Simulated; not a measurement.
# Rh2Ti2, PBE0: a self-consistent calculation at fixed positions

Program: an electronic-structure code (development build), plane waves with its own PAW datasets. The cell is strained, with displaced atoms. It was generated, and needn't be a real material.

## Input

Lengths are in Å, energies in eV and positions fractional. Keys for the starting density, mixing and convergence are left out.

```yaml
crystal:
  lattice:
    - [2.782801, -0.013489, -3.379939]
    - [-0.036773, 2.957007, -0.020768]
    - [2.967105, -0.060058, 3.544327]
  atoms:
    - { symbol: Rh, position: [0.96004, 0.006995, 0.936254] }
    - { symbol: Rh, position: [0.582938, 0.909051, 0.459694] }
    - { symbol: Ti, position: [0.066861, 0.501653, 0.541299] }
    - { symbol: Ti, position: [0.457157, 0.532351, 0.980408] }
kpoints:
  mp_grid: { grid: [3, 4, 3], shift: [0, 0, 0] }
magnetization:
  spin_polarized: false
scf:
  occupations: { method: fermi_dirac }
hamiltonian:
  pseudopotentials: { kind: paw }
  xc: pbe0
basis:
  ecutwfc: 420
```

## Result

The hybrid ran on the mesh above. Its free energy and density were then corrected to a 4×6×4 mesh, by adding the change that a PBE run showed between the two meshes.

- Free energy: -17808.6978 eV per cell, -4452.1745 eV per atom (its zero depends on the PAW datasets)
- Valence electrons: 58
- k-points at the start of the run: 19
- Spin: not polarised

Electrons near each atom are the smooth valence density's integral over a sphere (radii in Å: Rh 1.40, Ti 1.40). The spheres may overlap, only waves up to 11 Å⁻¹ are summed, and the values aren't ionic charges.

| Atom | Electrons |
|---|---|
| Rh 1 | 16.65 |
| Rh 2 | 16.60 |
| Ti 3 | 11.30 |
| Ti 4 | 11.18 |

Long-wave Fourier components of the smooth valence density, as its integral over the cell times exp(-iG·r), in electrons:

| h k l | d, Å | Re | Im |
|---|---|---|---|
| 0 0 1 | 4.542 | -0.42 | 5.50 |
| 1 0 0 | 4.303 | 0.89 | 3.89 |
| 1 0 -1 | 3.458 | 4.44 | -10.1 |
| 0 1 0 | 2.956 | 5.36 | 6.84 |
| 1 0 1 | 2.871 | 6.37 | 5.23 |
| 0 1 -1 | 2.510 | -0.24 | -3.23 |
| 1 -1 0 | 2.449 | 4.21 | 15.4 |
| 0 1 1 | 2.447 | 2.11 | -4.51 |
| 1 1 0 | 2.425 | 0.36 | 4.13 |
| 0 0 2 | 2.271 | 22.5 | 8.13 |
| 1 1 -1 | 2.261 | 26.4 | -4.38 |
| 1 -1 -1 | 2.233 | 19.9 | -7.35 |
| 1 0 -2 | 2.181 | 2.49 | 2.86 |
| 2 0 0 | 2.152 | 18.1 | -4.04 |

This state isn't known to be the ground state.
